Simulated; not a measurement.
# AsBiLi2, a composed functional: a self-consistent calculation at fixed positions

Program: an electronic-structure code (development build), plane waves with its own PAW datasets. The cell is a known structure type with other elements put in, then strained and with its atoms displaced. It was generated, and needn't be a real material.

## Input

Lengths are in Å, energies in eV and positions fractional. Keys for the starting density, mixing and convergence are left out.

```yaml
crystal:
  lattice:
    - [-0.000282, 3.320179, 3.285518]
    - [3.341273, -0.015259, 3.300495]
    - [3.337222, 3.331106, -0.011209]
  atoms:
    - { symbol: As, position: [0.667585, 0.792852, 0.795082] }
    - { symbol: Bi, position: [0.966284, 0.001851, 0.026638] }
    - { symbol: Li, position: [0.48474, 0.517331, 0.556571] }
    - { symbol: Li, position: [0.268106, 0.242564, 0.190837] }
kpoints:
  mp_grid: { grid: [5, 5, 5], shift: [0.0, 0.5, 0.5] }
magnetization:
  spin_polarized: false
scf:
  occupations: { method: gaussian, width: 0.0378 }
  lower_state_search: "off"
hamiltonian:
  pseudopotentials: { kind: paw }
  xc: { exchange: rpw86, correlation: none }
basis:
  ecutwfc: 420
```

## Result

- Free energy: -17594.2333 eV per cell, -4398.5583 eV per atom (its zero depends on the PAW datasets)
- Energy extrapolated to zero smearing: -17594.2328 eV per cell
- Valence electrons: 36
- k-points at the start of the run: 63
- Spin: not polarised

Electrons near each atom are the smooth valence density's integral over a sphere (radii in Å: As 1.40, Bi 1.40, Li 1.40). The spheres may overlap, only waves up to 11 Å⁻¹ are summed, and the values aren't ionic charges.

| Atom | Electrons |
|---|---|
| As 1 | 14.11 |
| Bi 2 | 13.01 |
| Li 3 | 2.67 |
| Li 4 | 2.79 |

Long-wave Fourier components of the smooth valence density, as its integral over the cell times exp(-iG·r), in electrons:

| h k l | d, Å | Re | Im |
|---|---|---|---|
| 0 1 0 | 3.851 | 11.0 | 9.20 |
| 0 0 1 | 3.845 | 11.8 | 8.27 |
| 1 0 0 | 3.828 | 1.58 | 9.87 |
| 1 1 1 | 3.827 | 6.88 | -8.48 |
| 0 1 1 | 3.339 | -0.54 | 2.44 |
| 1 0 1 | 3.333 | -1.71 | -3.16 |
| 1 1 0 | 3.299 | -1.86 | -0.81 |
| 1 -1 0 | 2.361 | 14.7 | 7.28 |
| 1 1 2 | 2.358 | 16.1 | -3.43 |
| 0 1 -1 | 2.354 | 17.0 | 0.87 |
| 1 2 1 | 2.348 | 16.5 | -2.56 |
| 1 0 -1 | 2.345 | 14.0 | 8.07 |
| 2 1 1 | 2.335 | 16.0 | 5.12 |
| 0 2 1 | 2.014 | -2.86 | -3.65 |

This state isn't known to be the ground state.
